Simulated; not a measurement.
# NbNaO3Ru4S4, r2SCAN: a self-consistent calculation at fixed positions

Program: an electronic-structure code (development build), plane waves with its own PAW datasets. The cell is a stack of two films. It was generated, and needn't be a real material.

## Input

Lengths are in Å, energies in eV and positions fractional. Keys for the starting density, mixing and convergence are left out.

```yaml
crystal:
  lattice:
    - [3.861431, 0.006753, -0.00088]
    - [0.006753, 3.831338, -0.006591]
    - [-0.003233, -0.024211, 13.976459]
  atoms:
    - { symbol: Nb, position: [0.076234, 0.327481, 0.075666] }
    - { symbol: Na, position: [0.570305, 0.833243, 0.223805] }
    - { symbol: O, position: [0.068113, 0.343229, 0.227799] }
    - { symbol: O, position: [0.566436, 0.319622, 0.074841] }
    - { symbol: O, position: [0.084084, 0.829131, 0.081387] }
    - { symbol: Ru, position: [0.967429, 0.339479, 0.394898] }
    - { symbol: Ru, position: [0.466114, 0.844471, 0.562] }
    - { symbol: Ru, position: [0.984937, 0.338861, 0.727846] }
    - { symbol: Ru, position: [0.467479, 0.839305, 0.911958] }
    - { symbol: S, position: [0.461688, 0.855187, 0.391272] }
    - { symbol: S, position: [0.968955, 0.339877, 0.564185] }
    - { symbol: S, position: [0.449641, 0.839054, 0.732969] }
    - { symbol: S, position: [0.974446, 0.34097, 0.906071] }
kpoints:
  mp_grid: { grid: [5, 5, 2], shift: [0.0, 0.5, 0.0] }
magnetization:
  spin_polarized: false
scf:
  occupations: { method: fermi_dirac }
  lower_state_search: "off"
hamiltonian:
  pseudopotentials: { kind: paw }
  xc: r2scan
basis:
  ecutwfc: 500
```

## Result

- Free energy: -34942.9010 eV per cell, -2687.9155 eV per atom (its zero depends on the PAW datasets)
- Energy extrapolated to zero smearing: -34942.6924 eV per cell
- Valence electrons: 128
- k-points at the start of the run: 26
- Spin: not polarised

Electrons near each atom are the smooth valence density's integral over a sphere (radii in Å: Nb 1.40, Na 1.40, O 0.95, Ru 1.40, S 1.32). The spheres may overlap, only waves up to 11 Å⁻¹ are summed, and the values aren't ionic charges.

| Atom | Electrons |
|---|---|
| Nb 1 | 12.12 |
| Na 2 | 8.35 |
| O 3 | 5.56 |
| O 4 | 5.83 |
| O 5 | 5.84 |
| Ru 6 | 14.73 |
| Ru 7 | 14.92 |
| Ru 8 | 14.93 |
| Ru 9 | 14.70 |
| S 10 | 5.34 |
| S 11 | 5.46 |
| S 12 | 5.36 |
| S 13 | 5.46 |

Long-wave Fourier components of the smooth valence density, as its integral over the cell times exp(-iG·r), in electrons:

| h k l | d, Å | Re | Im |
|---|---|---|---|
| 0 0 1 | 13.976 | 2.63 | 1.62 |
| 0 0 2 | 6.988 | 7.30 | -5.14 |
| 0 0 3 | 4.659 | 1.55 | -6.78 |
| 1 0 0 | 3.861 | 5.52 | -5.47 |
| 0 1 0 | 3.831 | -2.17 | -5.75 |
| 1 0 -1 | 3.722 | -2.54 | 0.39 |
| 1 0 1 | 3.721 | 0.30 | -9.53 |
| 0 1 -1 | 3.698 | 4.64 | -2.69 |
| 0 1 1 | 3.692 | -4.35 | 2.77 |
| 0 0 4 | 3.494 | -5.57 | 1.21 |
| 1 0 -2 | 3.380 | -5.12 | -3.43 |
| 1 0 2 | 3.379 | -12.8 | -5.63 |
| 0 1 -2 | 3.364 | 6.38 | 5.53 |
| 0 1 2 | 3.355 | 3.62 | 6.05 |

This state isn't known to be the ground state.
